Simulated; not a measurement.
# COH3, PBE: a self-consistent calculation at fixed positions

Program: an electronic-structure code (development build), plane waves with its own PAW datasets. The system is an isolated atom, molecule or cluster in a periodic box.

## Input

Lengths are in Å, energies in eV and positions fractional. Keys for the starting density, mixing and convergence are left out.

```yaml
crystal:
  lattice:
    - [10.413676, 0.0, 0.0]
    - [0.0, 9.772591, 0.0]
    - [0.0, 0.0, 8.643454]
  atoms:
    - { symbol: C, position: [0.479189769, 0.494597805, 0.551044757], spin: -0.3 }
    - { symbol: O, position: [0.544690779, 0.579808455, 0.448955243] }
    - { symbol: H, position: [0.51074365, 0.391683583, 0.538848597] }
    - { symbol: H, position: [0.37722391, 0.497050576, 0.525248847] }
    - { symbol: H, position: [0.62277609, 0.608316417, 0.503115082] }
kpoints:
  mp_grid: { grid: [1, 1, 1], shift: [0.0, 0.0, 0.0] }
magnetization:
  spin_polarized: true
scf:
  occupations: { method: gaussian, width: 0.1096 }
  lower_state_search: "off"
hamiltonian:
  pseudopotentials: { kind: paw }
  xc: pbe
basis:
  ecutwfc: 420
```

## Result

- Free energy: -863.6428 eV per cell, -172.7286 eV per atom (its zero depends on the PAW datasets)
- Valence electrons: 13
- Spin: collinear
- Total spin moment of the cell: about -1.0 μB

Electrons near each atom are the smooth valence density's integral over a sphere (radii in Å: C 1.06, O 0.95, H 0.66). The spheres may overlap, only waves up to 11 Å⁻¹ are summed, and the values aren't ionic charges. The spin moments are the program's own, from other spheres that don't overlap.

| Atom | Electrons | Spin moment, μB |
|---|---|---|
| C 1 | 4.49 | -0.15 |
| O 2 | 5.95 | -0.05 |
| H 3 | 0.91 | -0.01 |
| H 4 | 0.89 | 0.00 |
| H 5 | 1.02 | -0.01 |

Long-wave Fourier components of the smooth valence density, as its integral over the cell times exp(-iG·r), in electrons:

| h k l | d, Å | Re | Im |
|---|---|---|---|
| 1 0 0 | 10.414 | -11.8 | 1.10 |
| 0 1 0 | 9.773 | -11.3 | 2.67 |
| 0 0 1 | 8.643 | -11.7 | -0.32 |
| 1 1 0 | 7.126 | 9.24 | -3.15 |
| 1 -1 0 | 7.126 | 11.3 | 1.61 |
| 1 0 1 | 6.651 | 11.4 | -0.70 |
| 1 0 -1 | 6.651 | 9.86 | -1.32 |
| 0 1 1 | 6.474 | 11.3 | -2.27 |
| 0 1 -1 | 6.474 | 9.12 | -2.57 |
| 1 1 1 | 5.498 | -9.98 | 2.96 |
| 1 1 -1 | 5.498 | -6.60 | 2.76 |
| 1 -1 1 | 5.498 | -9.90 | -1.85 |
| 1 -1 -1 | 5.498 | -10.6 | -1.05 |
| 2 0 0 | 5.207 | 8.87 | -2.04 |

This state isn't known to be the ground state.
